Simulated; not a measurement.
# S4Tl3Ta, PBE: a self-consistent calculation at fixed positions

Program: an electronic-structure code (development build), plane waves with its own PAW datasets. The cell is strained, with displaced atoms. It was generated, and needn't be a real material.

## Input

Lengths are in Å, energies in eV and positions fractional. Keys for the starting density, mixing and convergence are left out.

```yaml
crystal:
  lattice:
    - [-3.732488, 3.677059, 3.574108]
    - [3.760992, -3.920066, 3.84562]
    - [3.624273, 3.811851, -3.817115]
  atoms:
    - { symbol: S, position: [0.401678, 0.38615, 0.402844] }
    - { symbol: S, position: [0.645548, 0.002958, 0.011831] }
    - { symbol: S, position: [0.029478, 0.035838, 0.683331] }
    - { symbol: S, position: [0.995203, 0.620924, 0.995946] }
    - { symbol: Tl, position: [0.038541, 0.513552, 0.49252] }
    - { symbol: Tl, position: [0.477758, 0.98986, 0.505965] }
    - { symbol: Tl, position: [0.546326, 0.520765, 0.026752] }
    - { symbol: Ta, position: [0.037295, 0.004211, 0.024659] }
kpoints:
  mp_grid: { grid: [4, 4, 4], shift: [0.0, 0.5, 0.5] }
magnetization:
  spin_polarized: false
scf:
  occupations: { method: fermi_dirac }
  lower_state_search: "off"
hamiltonian:
  pseudopotentials: { kind: paw }
  xc: pbe
basis:
  ecutwfc: 420
```

## Result

- Free energy: -47877.3964 eV per cell, -5984.6746 eV per atom (its zero depends on the PAW datasets)
- Energy extrapolated to zero smearing: -47877.3964 eV per cell
- Valence electrons: 76
- k-points at the start of the run: 32
- Spin: not polarised

Electrons near each atom are the smooth valence density's integral over a sphere (radii in Å: S 1.32, Tl 1.40, Ta 1.40). The spheres may overlap, only waves up to 11 Å⁻¹ are summed, and the values aren't ionic charges.

| Atom | Electrons |
|---|---|
| S 1 | 5.32 |
| S 2 | 5.25 |
| S 3 | 5.35 |
| S 4 | 5.32 |
| Tl 5 | 11.20 |
| Tl 6 | 11.19 |
| Tl 7 | 11.22 |
| Ta 8 | 11.23 |

Long-wave Fourier components of the smooth valence density, as the integral over the cell of the density times exp(-iG·r), in electrons:

| h k l | d, Å | Re | Im |
|---|---|---|---|
| 0 1 -1 | 5.441 | 2.88 | -1.24 |
| 1 -1 0 | 5.330 | 2.68 | -2.80 |
| 0 1 0 | 5.246 | 2.13 | 1.63 |
| 1 0 -1 | 5.213 | 3.58 | 4.84 |
| 0 0 1 | 5.179 | 3.08 | -1.98 |
| 1 0 0 | 5.099 | 2.25 | -2.93 |
| 1 -1 1 | 3.737 | 23.2 | -4.35 |
| 1 1 -1 | 3.704 | 21.8 | -3.63 |
| 1 -1 -1 | 3.691 | 23.9 | -1.85 |
| 1 -2 1 | 3.144 | -1.37 | 6.07 |
| 0 2 -1 | 3.117 | -1.48 | -6.31 |
| 1 -2 0 | 3.092 | -1.55 | 6.21 |
| 0 1 -2 | 3.075 | -3.58 | 8.77 |
| 1 1 -2 | 3.072 | -1.72 | 7.54 |

This state isn't known to be the ground state.
